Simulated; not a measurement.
# B2Be4O6F2, a composed functional: a self-consistent calculation at fixed positions

Program: an electronic-structure code (development build), plane waves with its own PAW datasets. The cell matches entry 4347898 of the Crystallography Open Database, at 1.040 times its volume per atom.

## Input

Lengths are in Å, energies in eV and positions fractional. Keys for the starting density, mixing and convergence are left out.

```yaml
crystal:
  lattice:
    - [4.501375, 0.0, 0.0]
    - [-2.250688, 3.898311, 0.0]
    - [-2.250688, 1.299437, 8.428726]
  atoms:
    - { symbol: B, position: [0.75, 0.25, 0.2501] }
    - { symbol: B, position: [0.25, 0.75, 0.7499] }
    - { symbol: Be, position: [0.43716, 0.56284, 0.31148] }
    - { symbol: Be, position: [0.06284, 0.93716, 0.18852] }
    - { symbol: Be, position: [0.56284, 0.43716, 0.68852] }
    - { symbol: Be, position: [0.93716, 0.06284, 0.81148] }
    - { symbol: O, position: [0.05878, 0.25, 0.2501] }
    - { symbol: O, position: [0.75, 0.55868, 0.2501] }
    - { symbol: O, position: [0.44132, 0.94122, 0.2501] }
    - { symbol: O, position: [0.94122, 0.75, 0.7499] }
    - { symbol: O, position: [0.25, 0.44132, 0.7499] }
    - { symbol: O, position: [0.55868, 0.05878, 0.7499] }
    - { symbol: F, position: [0.5, 0.5, 0.5] }
    - { symbol: F, position: [0.0, 0.0, 0.0] }
kpoints:
  mp_grid: { grid: [5, 5, 2], shift: [0.5, 0.5, 0.0] }
magnetization:
  spin_polarized: false
scf:
  occupations: { method: fermi_dirac, width: 0.0537 }
  lower_state_search: "off"
hamiltonian:
  pseudopotentials: { kind: paw }
  xc:
    exchange: { pbe: { weight: 1.0, kappa: 0.675, mu: 0.1162 } }
    correlation: pbe
basis:
  ecutwfc: 420
```

## Result

- Free energy: -5627.4509 eV per cell, -401.9608 eV per atom (its zero depends on the PAW datasets)
- Energy extrapolated to zero smearing: -5627.4509 eV per cell
- Valence electrons: 64
- k-points at the start of the run: 26
- Spin: not polarised

Electrons near each atom are the smooth valence density's integral over a sphere (radii in Å: B 1.15, Be 1.31, O 0.95, F 0.96). The spheres may overlap, only waves up to 11 Å⁻¹ are summed, and the values aren't ionic charges.

| Atom | Electrons |
|---|---|
| B 1 | 5.15 |
| B 2 | 5.15 |
| Be 3 | 4.52 |
| Be 4 | 4.51 |
| Be 5 | 4.52 |
| Be 6 | 4.51 |
| O 7 | 5.95 |
| O 8 | 5.95 |
| O 9 | 5.95 |
| O 10 | 5.95 |
| O 11 | 5.95 |
| O 12 | 5.95 |
| F 13 | 6.79 |
| F 14 | 6.79 |

Long-wave Fourier components of the smooth valence density, as the integral over the cell of the density times exp(-iG·r), in electrons:

| h k l | d, Å | Re | Im |
|---|---|---|---|
| 0 0 1 | 8.429 | -0.03 | 0.00 |
| 0 0 2 | 4.214 | -25.2 | 0.00 |
| 0 1 1 | 3.725 | 8.33 | 0.00 |
| 1 -1 0 | 3.725 | 8.33 | 0.00 |
| 1 0 -1 | 3.725 | 8.33 | 0.00 |
| 0 1 -1 | 3.318 | 16.7 | 0.00 |
| 1 -1 -2 | 3.318 | 16.7 | 0.00 |
| 1 0 1 | 3.318 | 16.7 | 0.00 |
| 0 0 3 | 2.810 | 0.05 | 0.00 |
| 0 1 3 | 2.455 | 12.5 | 0.00 |
| 1 -1 2 | 2.455 | 12.5 | 0.00 |
| 1 0 -3 | 2.455 | 12.5 | 0.00 |
| 1 -2 -1 | 2.251 | 0.53 | 0.00 |
| 1 1 0 | 2.251 | 0.54 | 0.00 |

This state isn't known to be the ground state.
